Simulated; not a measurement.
# S4Co4Sb2, revPBE: a self-consistent calculation at fixed positions

Program: an electronic-structure code (development build), plane waves with its own PAW datasets. The cell is a known structure type with other elements put in, at an estimated volume. It was generated, and needn't be a real material.

## Input

Lengths are in Å, energies in eV and positions fractional. Keys for the starting density, mixing and convergence are left out.

```yaml
crystal:
  lattice:
    - [6.32281503, 0.0, 0.0]
    - [0.0, 3.09118745, 0.0]
    - [-2.41966297, 0.0, 8.75885442]
  atoms:
    - { symbol: S, position: [0.2783, 0.25, 0.9891] }
    - { symbol: S, position: [0.7217, 0.75, 0.0109] }
    - { symbol: Co, position: [0.6645, 0.25, 0.4802] }
    - { symbol: Co, position: [0.3355, 0.75, 0.5198] }
    - { symbol: Sb, position: [0.9971, 0.25, 0.3378] }
    - { symbol: Sb, position: [0.0029, 0.75, 0.6622] }
    - { symbol: S, position: [0.526, 0.25, 0.6933] }
    - { symbol: S, position: [0.474, 0.75, 0.3067] }
    - { symbol: Co, position: [0.8943, 0.25, 0.8857] }
    - { symbol: Co, position: [0.1057, 0.75, 0.1143] }
kpoints:
  mp_grid: { grid: [3, 6, 2], shift: [0.5, 0.0, 0.5] }
magnetization:
  spin_polarized: false
scf:
  occupations: { method: methfessel_paxton, width: 0.0717 }
  lower_state_search: "off"
hamiltonian:
  pseudopotentials: { kind: paw }
  xc: revpbe
basis:
  ecutwfc: 420
```

## Result

- Free energy: -37118.1825 eV per cell, -3711.8182 eV per atom (its zero depends on the PAW datasets)
- Energy extrapolated to zero smearing: -37118.1824 eV per cell
- Valence electrons: 122
- k-points at the start of the run: 12
- Spin: not polarised

Electrons near each atom are the smooth valence density's integral over a sphere (radii in Å: S 1.32, Co 1.39, Sb 1.40). The spheres may overlap, only waves up to 11 Å⁻¹ are summed, and the values aren't ionic charges.

| Atom | Electrons |
|---|---|
| S 1 | 5.21 |
| S 2 | 5.21 |
| Co 3 | 16.82 |
| Co 4 | 16.82 |
| Sb 5 | 13.04 |
| Sb 6 | 13.04 |
| S 7 | 5.31 |
| S 8 | 5.31 |
| Co 9 | 16.74 |
| Co 10 | 16.74 |

Long-wave Fourier components of the smooth valence density, as its integral over the cell times exp(-iG·r), in electrons:

| h k l | d, Å | Re | Im |
|---|---|---|---|
| 0 0 1 | 8.759 | -15.3 | 0.00 |
| 1 0 0 | 6.095 | 22.9 | 0.00 |
| 1 0 -1 | 5.775 | 32.1 | 0.00 |
| 1 0 1 | 4.475 | 12.6 | 0.00 |
| 0 0 2 | 4.379 | 23.9 | 0.00 |
| 1 0 -2 | 4.113 | 5.41 | 0.00 |
| 1 0 2 | 3.178 | -35.4 | 0.00 |
| 2 0 -1 | 3.150 | 17.5 | 0.00 |
| 2 0 0 | 3.047 | 11.9 | 0.00 |
| 1 0 -3 | 2.958 | 16.9 | 0.00 |
| 0 0 3 | 2.920 | -10.5 | 0.00 |
| 0 1 1 | 2.915 | 3.41 | 0.00 |
| 0 1 -1 | 2.915 | -3.41 | 0.00 |
| 2 0 -2 | 2.888 | -6.02 | 0.00 |

This state isn't known to be the ground state.
